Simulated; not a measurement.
# Sr3As3Na3, a composed functional: a self-consistent calculation at fixed positions

Program: an electronic-structure code (development build), plane waves with its own PAW datasets. The cell is strained, with displaced atoms. It was generated, and needn't be a real material.

## Input

Lengths are in Å, energies in eV and positions fractional. Keys for the starting density, mixing and convergence are left out.

```yaml
crystal:
  lattice:
    - [3.985208, 6.898412, 0.001143]
    - [-3.965342, 6.886943, -0.00144]
    - [0.001513, -0.000101, 4.667945]
  atoms:
    - { symbol: Sr, position: [0.600267, 0.432401, 0.495774] }
    - { symbol: Sr, position: [0.412319, 0.002384, 0.50002] }
    - { symbol: Sr, position: [0.997986, 0.596092, 0.485338] }
    - { symbol: As, position: [0.015351, 0.980232, 0.493341] }
    - { symbol: As, position: [0.340491, 0.311534, 0.014508] }
    - { symbol: As, position: [0.685647, 0.661743, 0.960875] }
    - { symbol: Na, position: [0.231578, 0.763433, 0.018559] }
    - { symbol: Na, position: [0.760813, 0.994319, 0.97157] }
    - { symbol: Na, position: [0.004632, 0.228982, 0.998553] }
kpoints:
  mp_grid: { grid: [3, 3, 4], shift: [0.0, 0.0, 0.0] }
magnetization:
  spin_polarized: false
scf:
  occupations: { method: fermi_dirac }
  lower_state_search: "off"
hamiltonian:
  pseudopotentials: { kind: paw }
  xc: { exchange: { pbe: 0.17, slater: 0.83 }, correlation: pbe }
basis:
  ecutwfc: 420
```

## Result

- Free energy: -28936.2590 eV per cell, -3215.1399 eV per atom (its zero depends on the PAW datasets)
- Energy extrapolated to zero smearing: -28936.2536 eV per cell
- Valence electrons: 102
- k-points at the start of the run: 19
- Spin: not polarised

Electrons near each atom are the smooth valence density's integral over a sphere (radii in Å: Sr 1.40, As 1.40, Na 1.40). The spheres may overlap, only waves up to 11 Å⁻¹ are summed, and the values aren't ionic charges.

| Atom | Electrons |
|---|---|
| Sr 1 | 7.98 |
| Sr 2 | 8.01 |
| Sr 3 | 8.01 |
| As 4 | 13.96 |
| As 5 | 13.90 |
| As 6 | 13.96 |
| Na 7 | 8.36 |
| Na 8 | 8.35 |
| Na 9 | 8.34 |

Long-wave Fourier components of the smooth valence density, as the integral over the cell of the density times exp(-iG·r), in electrons:

| h k l | d, Å | Re | Im |
|---|---|---|---|
| 1 0 0 | 6.896 | 5.24 | 0.14 |
| 1 1 0 | 6.893 | 1.37 | -0.61 |
| 0 1 0 | 6.879 | 5.25 | 2.15 |
| 0 0 1 | 4.668 | 14.8 | 1.15 |
| 2 1 0 | 3.983 | 23.4 | -3.34 |
| 1 -1 0 | 3.975 | 22.7 | -5.52 |
| 1 2 0 | 3.974 | 19.5 | 6.79 |
| 1 0 1 | 3.866 | -15.5 | -0.34 |
| 1 1 -1 | 3.865 | -14.8 | 2.98 |
| 1 1 1 | 3.865 | -10.2 | -1.04 |
| 1 0 -1 | 3.865 | -4.26 | 2.46 |
| 0 1 -1 | 3.864 | -6.67 | -3.40 |
| 0 1 1 | 3.861 | -11.2 | -2.95 |
| 2 0 0 | 3.448 | 1.23 | -1.35 |

This state isn't known to be the ground state.
